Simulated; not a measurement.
# Sc3GeB, a composed functional: a self-consistent calculation at fixed positions

Program: an electronic-structure code (development build), plane waves with its own PAW datasets. The cell is a known structure type with other elements put in, then strained and with its atoms displaced. It was generated, and needn't be a real material.

## Input

Lengths are in Å, energies in eV and positions fractional. Keys for the starting density, mixing and convergence are left out.

```yaml
crystal:
  lattice:
    - [4.477786, -0.020586, -0.048486]
    - [-0.020586, 4.395182, -0.0216]
    - [-0.048486, -0.0216, 4.495001]
  atoms:
    - { symbol: Sc, position: [0.027776, 0.511353, 0.532514] }
    - { symbol: Sc, position: [0.455036, 0.998291, 0.493207] }
    - { symbol: Sc, position: [0.500985, 0.47498, 0.973916] }
    - { symbol: Ge, position: [0.015, 0.973996, 0.001467] }
    - { symbol: B, position: [0.533188, 0.466971, 0.53944] }
kpoints:
  mp_grid: { grid: [4, 4, 4], shift: [0.0, 0.0, 0.5] }
magnetization:
  spin_polarized: false
scf:
  occupations: { method: gaussian, width: 0.2982 }
  lower_state_search: "off"
hamiltonian:
  pseudopotentials: { kind: paw }
  xc: { exchange: { rpbe: 0.56, rpw86: 0.44 }, correlation: pbesol }
basis:
  ecutwfc: 420
```

## Result

- Free energy: -10929.2102 eV per cell, -2185.8420 eV per atom (its zero depends on the PAW datasets)
- Energy extrapolated to zero smearing: -10929.1843 eV per cell
- Valence electrons: 50
- k-points at the start of the run: 32
- Spin: not polarised

Electrons near each atom are the smooth valence density's integral over a sphere (radii in Å: Sc 1.40, Ge 1.40, B 1.15). The spheres may overlap, only waves up to 11 Å⁻¹ are summed, and the values aren't ionic charges.

| Atom | Electrons |
|---|---|
| Sc 1 | 9.80 |
| Sc 2 | 9.82 |
| Sc 3 | 9.92 |
| Ge 4 | 12.92 |
| B 5 | 3.27 |

Long-wave Fourier components of the smooth valence density, as its integral over the cell times exp(-iG·r), in electrons:

| h k l | d, Å | Re | Im |
|---|---|---|---|
| 0 0 1 | 4.494 | 1.15 | 3.23 |
| 1 0 0 | 4.477 | 1.18 | -4.34 |
| 0 1 0 | 4.395 | 1.03 | 0.78 |
| 1 0 -1 | 3.207 | 5.09 | 1.79 |
| 0 1 -1 | 3.158 | 4.80 | 3.68 |
| 1 -1 0 | 3.151 | 4.91 | -5.43 |
| 1 0 1 | 3.138 | 5.13 | 1.68 |
| 0 1 1 | 3.127 | 5.10 | -2.76 |
| 1 1 0 | 3.122 | 5.54 | 1.41 |
| 1 1 -1 | 2.591 | 24.1 | 1.43 |
| 1 -1 -1 | 2.590 | 23.6 | -1.96 |
| 1 -1 1 | 2.570 | 23.6 | -1.53 |
| 1 1 1 | 2.538 | 22.8 | 1.91 |
| 0 0 2 | 2.247 | 22.1 | -0.70 |

This state isn't known to be the ground state.
